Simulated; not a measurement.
# In2Sm2Ag4, a composed functional: a self-consistent calculation at fixed positions

Program: an electronic-structure code (development build), plane waves with its own PAW datasets. The cell is a slab in vacuum. It was generated, and needn't be a real material.

## Input

Lengths are in Å, energies in eV and positions fractional. Keys for the starting density, mixing and convergence are left out.

```yaml
crystal:
  lattice:
    - [4.927596, 0.0, 0.0]
    - [2.455984, -4.215511, 0.0]
    - [0.0, 0.0, 24.48997458]
  atoms:
    - { symbol: In, position: [0.134619, 0.115578, 0.3983762] }
    - { symbol: In, position: [0.452795, 0.479536, 0.56176211] }
    - { symbol: Sm, position: [0.801718, 0.781894, 0.47054051] }
    - { symbol: Sm, position: [0.07975, 0.101464, 0.6529192] }
    - { symbol: Ag, position: [0.455705, 0.442941, 0.43714054] }
    - { symbol: Ag, position: [0.836748, 0.747835, 0.6041783] }
    - { symbol: Ag, position: [0.767434, 0.787192, 0.3470808] }
    - { symbol: Ag, position: [0.088574, 0.157477, 0.51496451] }
kpoints:
  mp_grid: { grid: [4, 4, 1], shift: [0.0, 0.0, 0.0] }
magnetization:
  spin_polarized: false
scf:
  occupations: { method: fermi_dirac }
  lower_state_search: "off"
hamiltonian:
  pseudopotentials: { kind: paw }
  xc: { exchange: b88, correlation: vwn5 }
efield:
  axis: 3
  dipole_correction: true
basis:
  ecutwfc: 420
```

## Result

- Free energy: -58678.1410 eV per cell, -7334.7676 eV per atom (its zero depends on the PAW datasets)
- Energy extrapolated to zero smearing: -58677.6985 eV per cell
- Valence electrons: 134
- k-points at the start of the run: 10
- Spin: not polarised

Electrons near each atom are the smooth valence density's integral over a sphere (radii in Å: In 1.40, Sm 1.40, Ag 1.40). The spheres may overlap, only waves up to 11 Å⁻¹ are summed, and the values aren't ionic charges.

| Atom | Electrons |
|---|---|
| In 1 | 11.48 |
| In 2 | 11.50 |
| Sm 3 | 13.85 |
| Sm 4 | 13.71 |
| Ag 5 | 18.18 |
| Ag 6 | 18.16 |
| Ag 7 | 17.95 |
| Ag 8 | 18.18 |

Long-wave Fourier components of the smooth valence density, as its integral over the cell times exp(-iG·r), in electrons:

| h k l | d, Å | Re | Im |
|---|---|---|---|
| 0 0 1 | 24.490 | -109 | -2.24 |
| 0 0 2 | 12.245 | 51.2 | 3.54 |
| 0 0 3 | 8.163 | 1.22 | -3.70 |
| 0 0 4 | 6.122 | -21.7 | 3.86 |
| 0 0 5 | 4.898 | 12.2 | -5.51 |
| 1 0 0 | 4.258 | 18.6 | 11.4 |
| 1 1 0 | 4.251 | -11.3 | -3.39 |
| 0 1 0 | 4.215 | 6.22 | 8.85 |
| 1 0 1 | 4.195 | -5.68 | 4.24 |
| 1 0 -1 | 4.195 | -19.1 | -16.7 |
| 1 1 1 | 4.188 | 12.3 | 9.91 |
| 1 1 -1 | 4.188 | -0.76 | -5.89 |
| 0 1 1 | 4.154 | 4.75 | -1.42 |
| 0 1 -1 | 4.154 | -7.28 | -6.07 |

A later search on this cell and these settings reached a state 1.2 meV per atom lower, so the state above isn't the ground state.
